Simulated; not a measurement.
# BrNC7H4, PBE: a self-consistent calculation at fixed positions

Program: an electronic-structure code (development build), plane waves with its own PAW datasets. The cell is strained, with displaced atoms. It was generated, and needn't be a real material.

## Input

Lengths are in Å, energies in eV and positions fractional. Keys for the starting density, mixing and convergence are left out.

```yaml
crystal:
  lattice:
    - [4.754803, 4.284193, -0.009022]
    - [4.769879, -4.300898, -0.020025]
    - [0.099479, -0.005378, -4.156151]
  atoms:
    - { symbol: Br, position: [0.101141, 0.108422, 0.577023] }
    - { symbol: "N", position: [0.426737, 0.423417, 0.780051] }
    - { symbol: C, position: [0.668085, 0.672654, 0.064703] }
    - { symbol: C, position: [0.584406, 0.869968, 0.144942] }
    - { symbol: C, position: [0.873566, 0.586466, 0.144988] }
    - { symbol: H, position: [0.451964, 0.926642, 0.053893] }
    - { symbol: H, position: [0.92781, 0.452161, 0.050759] }
    - { symbol: C, position: [0.718896, 0.997572, 0.300821] }
    - { symbol: C, position: [0.005629, 0.715718, 0.304433] }
    - { symbol: H, position: [0.659456, 0.161091, 0.349967] }
    - { symbol: H, position: [0.161038, 0.656277, 0.350018] }
    - { symbol: C, position: [0.924121, 0.922072, 0.380425] }
    - { symbol: C, position: [0.528227, 0.531534, 0.907413] }
kpoints:
  mp_grid: { grid: [3, 3, 4], shift: [0.0, 0.0, 0.0] }
magnetization:
  spin_polarized: false
scf:
  occupations: { method: fermi_dirac }
  lower_state_search: "off"
hamiltonian:
  pseudopotentials: { kind: paw }
  xc: pbe
basis:
  ecutwfc: 420
```

## Result

- Free energy: -4985.1237 eV per cell, -383.4711 eV per atom (its zero depends on the PAW datasets)
- Energy extrapolated to zero smearing: -4985.1237 eV per cell
- Valence electrons: 44
- k-points at the start of the run: 19
- Spin: not polarised

Electrons near each atom are the smooth valence density's integral over a sphere (radii in Å: Br 1.40, N 1.02, C 1.06, H 0.66). The spheres may overlap, only waves up to 11 Å⁻¹ are summed, and the values aren't ionic charges.

| Atom | Electrons |
|---|---|
| Br 1 | 6.16 |
| N 2 | 5.30 |
| C 3 | 4.72 |
| C 4 | 4.82 |
| C 5 | 4.70 |
| H 6 | 1.04 |
| H 7 | 1.02 |
| C 8 | 4.62 |
| C 9 | 4.64 |
| H 10 | 0.85 |
| H 11 | 0.92 |
| C 12 | 4.46 |
| C 13 | 4.90 |

Long-wave Fourier components of the smooth valence density, as its integral over the cell times exp(-iG·r), in electrons:

| h k l | d, Å | Re | Im |
|---|---|---|---|
| 0 1 0 | 6.387 | 0.52 | 7.66 |
| 1 0 0 | 6.365 | 0.67 | 7.54 |
| 1 1 0 | 4.761 | -1.26 | 2.54 |
| 1 -1 0 | 4.293 | 11.8 | 0.30 |
| 0 0 1 | 4.156 | 2.16 | -7.63 |
| 0 1 1 | 3.516 | 0.48 | -1.43 |
| 1 0 1 | 3.506 | -0.07 | -1.56 |
| 1 0 -1 | 3.454 | -18.0 | 10.5 |
| 0 1 -1 | 3.452 | -18.1 | 10.6 |
| 0 2 0 | 3.193 | 6.48 | -2.06 |
| 2 0 0 | 3.183 | 7.17 | -2.19 |
| 1 1 1 | 3.173 | -0.72 | 3.12 |
| 1 1 -1 | 3.090 | -7.98 | -12.3 |
| 1 -1 -1 | 2.990 | -0.34 | -6.55 |

This state isn't known to be the ground state.
